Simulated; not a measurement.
# C2PtRb2, a composed functional: a self-consistent calculation at fixed positions

Program: an electronic-structure code (development build), plane waves with its own PAW datasets. The cell is strained, with displaced atoms. It was generated, and needn't be a real material.

## Input

Lengths are in Å, energies in eV and positions fractional. Keys for the starting density, mixing and convergence are left out.

```yaml
crystal:
  lattice:
    - [5.400193, 0.024323, -0.071981]
    - [-2.679032, 4.534227, 0.082671]
    - [-0.070046, 0.052454, 5.384748]
  atoms:
    - { symbol: C, position: [0.001955, 0.004459, 0.37632] }
    - { symbol: C, position: [0.014367, 0.002369, 0.619196] }
    - { symbol: Pt, position: [0.960614, 0.972547, 0.974451] }
    - { symbol: Rb, position: [0.289634, 0.649459, 0.293342] }
    - { symbol: Rb, position: [0.669485, 0.327748, 0.741095] }
kpoints:
  mp_grid: { grid: [3, 3, 2], shift: [0, 0, 0] }
magnetization:
  spin_polarized: false
scf:
  occupations: { method: fermi_dirac }
hamiltonian:
  pseudopotentials: { kind: paw }
  xc:
    exchange: pbe
    correlation: pbe
    exx: { coeff: 0.169, omega: 0.197 }
basis:
  ecutwfc: 420
```

## Result

The hybrid ran on the mesh above. Its free energy and density were then corrected to a 4×4×4 mesh, by adding the change that a PBE run showed between the two meshes.

- Free energy: -19564.2797 eV per cell, -3912.8559 eV per atom (its zero depends on the PAW datasets)
- Valence electrons: 44
- k-points at the start of the run: 10
- Spin: not polarised

Electrons near each atom are the smooth valence density's integral over a sphere (radii in Å: C 1.06, Pt 1.40, Rb 1.40). The spheres may overlap, only waves up to 11 Å⁻¹ are summed, and the values aren't ionic charges.

| Atom | Electrons |
|---|---|
| C 1 | 4.11 |
| C 2 | 4.26 |
| Pt 3 | 17.21 |
| Rb 4 | 7.48 |
| Rb 5 | 7.49 |

Long-wave Fourier components of the smooth valence density, as its integral over the cell times exp(-iG·r), in electrons:

| h k l | d, Å | Re | Im |
|---|---|---|---|
| 0 0 1 | 5.383 | 8.02 | 2.63 |
| 1 0 0 | 4.661 | 16.1 | 2.65 |
| 1 -1 0 | 4.623 | 13.7 | 0.49 |
| 0 1 0 | 4.546 | 14.2 | 1.89 |
| 1 -1 -1 | 3.565 | 1.34 | -2.05 |
| 1 0 -1 | 3.546 | 18.0 | 3.67 |
| 0 1 1 | 3.508 | 17.0 | 3.76 |
| 1 0 1 | 3.502 | -1.01 | 4.88 |
| 1 -1 1 | 3.451 | 17.0 | 2.47 |
| 0 1 -1 | 3.439 | 1.14 | -1.03 |
| 2 -1 0 | 2.699 | 20.0 | 4.02 |
| 0 0 2 | 2.691 | 2.96 | 4.65 |
| 1 1 0 | 2.653 | 19.3 | 4.96 |
| 1 -2 0 | 2.632 | 20.0 | -1.05 |

This state isn't known to be the ground state.
